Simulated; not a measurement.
# MnRh, a composed functional: a self-consistent calculation at fixed positions

Program: an electronic-structure code (development build), plane waves with its own PAW datasets. The cell is a known structure type with other elements put in, at an estimated volume. It was generated, and needn't be a real material.

## Input

Lengths are in Å, energies in eV and positions fractional. Keys for the starting density, mixing and convergence are left out.

```yaml
crystal:
  lattice:
    - [0.0, 2.395867, 2.395867]
    - [2.395867, 0.0, 2.395867]
    - [2.395867, 2.395867, 0.0]
  atoms:
    - { symbol: Mn, position: [0.0, 0.0, 0.0] }
    - { symbol: Rh, position: [0.5, 0.5, 0.5] }
kpoints:
  mp_grid: { grid: [4, 4, 4], shift: [0, 0, 0] }
magnetization:
  spin_polarized: false
scf:
  occupations: { method: fermi_dirac, width: 0.0585 }
hamiltonian:
  pseudopotentials: { kind: paw }
  xc: { preset: r2scan0, exx: 0.321 }
basis:
  ecutwfc: 500
```

## Result

The hybrid ran on the mesh above. Its free energy and density were then corrected to a 6×6×6 mesh, by adding the change that an r2SCAN run showed between the two meshes.

- Free energy: -10309.2944 eV per cell, -5154.6472 eV per atom (its zero depends on the PAW datasets)
- Valence electrons: 32
- k-points at the start of the run: 8
- Spin: not polarised

Electrons near each atom are the smooth valence density's integral over a sphere (radii in Å: Mn 1.40, Rh 1.40). The spheres may overlap, only waves up to 11 Å⁻¹ are summed, and the values aren't ionic charges.

| Atom | Electrons |
|---|---|
| Mn 1 | 14.97 |
| Rh 2 | 16.60 |

Long-wave Fourier components of the smooth valence density, as its integral over the cell times exp(-iG·r), in electrons:

| h k l | d, Å | Re | Im |
|---|---|---|---|
| 0 0 1 | 2.767 | -0.12 | 0.00 |
| 0 1 0 | 2.767 | -0.12 | 0.00 |
| 1 0 0 | 2.767 | -0.12 | 0.00 |
| 1 1 1 | 2.767 | -0.12 | 0.00 |
| 0 1 1 | 2.396 | 17.3 | 0.00 |
| 1 0 1 | 2.396 | 17.3 | 0.00 |
| 1 1 0 | 2.396 | 17.3 | 0.00 |
| 0 1 -1 | 1.694 | 11.1 | 0.00 |
| 1 0 -1 | 1.694 | 11.1 | 0.00 |
| 1 1 2 | 1.694 | 11.1 | 0.00 |
| 1 2 1 | 1.694 | 11.1 | 0.00 |
| 1 -1 0 | 1.694 | 11.1 | 0.00 |
| 2 1 1 | 1.694 | 11.1 | 0.00 |
| 0 1 2 | 1.445 | 1.49 | 0.00 |

A later search on this cell and these settings reached a state 613 meV per atom lower, so the state above isn't the ground state.
